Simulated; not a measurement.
# RhO3Ca2, LDA with spin-orbit coupling: a self-consistent calculation at fixed positions

Program: an electronic-structure code (development build), plane waves with its own PAW datasets. The cell is a known structure type with other elements put in, at an estimated volume. It was generated, and needn't be a real material.

## Input

Lengths are in Å, energies in eV and positions fractional. Keys for the starting density, mixing and convergence are left out.

```yaml
crystal:
  lattice:
    - [2.43515, 2.296262, 0.0]
    - [2.43515, -2.296262, 0.0]
    - [1.546932, 0.0, -10.815181]
  atoms:
    - { symbol: Rh, position: [0.702, 0.702, 0.495], spin: 1, spin_axis: [0.14159, 0.0, -0.98993] }
    - { symbol: O, position: [0.183, 0.183, 0.503] }
    - { symbol: O, position: [0.837, 0.837, 0.323] }
    - { symbol: Ca, position: [0.312, 0.312, 0.273] }
    - { symbol: Ca, position: [0.182, 0.182, 0.719] }
    - { symbol: O, position: [0.718, 0.718, 0.662] }
kpoints:
  mp_grid: { grid: [5, 5, 2], shift: [0.5, 0.5, 0.5] }
magnetization:
  noncollinear: true
  spin_orbit: true
scf:
  occupations: { method: fermi_dirac }
hamiltonian:
  pseudopotentials: { kind: paw_fr }
  xc: lda
total_charge: 2
basis:
  ecutwfc: 420
```

## Result

- Free energy: -11505.3595 eV per cell, -1917.5599 eV per atom (its zero depends on the PAW datasets)
- Energy extrapolated to zero smearing: -11505.3178 eV per cell
- Valence electrons: 53
- k-points at the start of the run: 25
- Spin: spinor wavefunctions
- Total spin moment of the cell: about (2.0, 0.0, 0.0) μB

Electrons near each atom are the smooth valence density's integral over a sphere (radii in Å: Rh 1.40, O 0.95, Ca 1.40). The spheres may overlap, only waves up to 11 Å⁻¹ are summed, and the values aren't ionic charges. The spin moments are the program's own, under a smooth weight round each atom that overlaps its neighbours', so an atom can show some of a neighbour's spin and they needn't add up to the total.

| Atom | Electrons | Spin moment (x, y, z), μB |
|---|---|---|
| Rh 1 | 16.24 | 1.09, 0.00, 0.02 |
| O 2 | 5.40 | 0.12, 0.00, 0.00 |
| O 3 | 5.59 | 0.39, 0.00, 0.02 |
| Ca 4 | 8.39 | 0.02, 0.00, 0.00 |
| Ca 5 | 8.39 | 0.03, 0.00, 0.00 |
| O 6 | 5.61 | 0.42, 0.00, -0.01 |

Long-wave Fourier components of the smooth valence density, as its integral over the cell times exp(-iG·r), in electrons:

| h k l | d, Å | Re | Im |
|---|---|---|---|
| 0 0 1 | 10.815 | -30.9 | -0.76 |
| 0 0 2 | 5.408 | -0.72 | -0.61 |
| 0 0 3 | 3.605 | -0.28 | 1.06 |
| 0 1 0 | 3.325 | 0.31 | 4.06 |
| 1 0 0 | 3.325 | 0.31 | 4.06 |
| 0 1 1 | 3.269 | 0.63 | -6.86 |
| 1 0 1 | 3.269 | 0.63 | -6.86 |
| 0 1 -1 | 3.095 | 0.66 | -10.0 |
| 1 0 -1 | 3.095 | 0.66 | -10.0 |
| 0 1 2 | 2.965 | -2.76 | 12.1 |
| 1 0 2 | 2.965 | -2.76 | 12.1 |
| 0 1 -2 | 2.717 | -1.91 | 9.54 |
| 1 0 -2 | 2.717 | -1.91 | 9.54 |
| 0 0 4 | 2.704 | 18.1 | 1.04 |

This state isn't known to be the ground state.
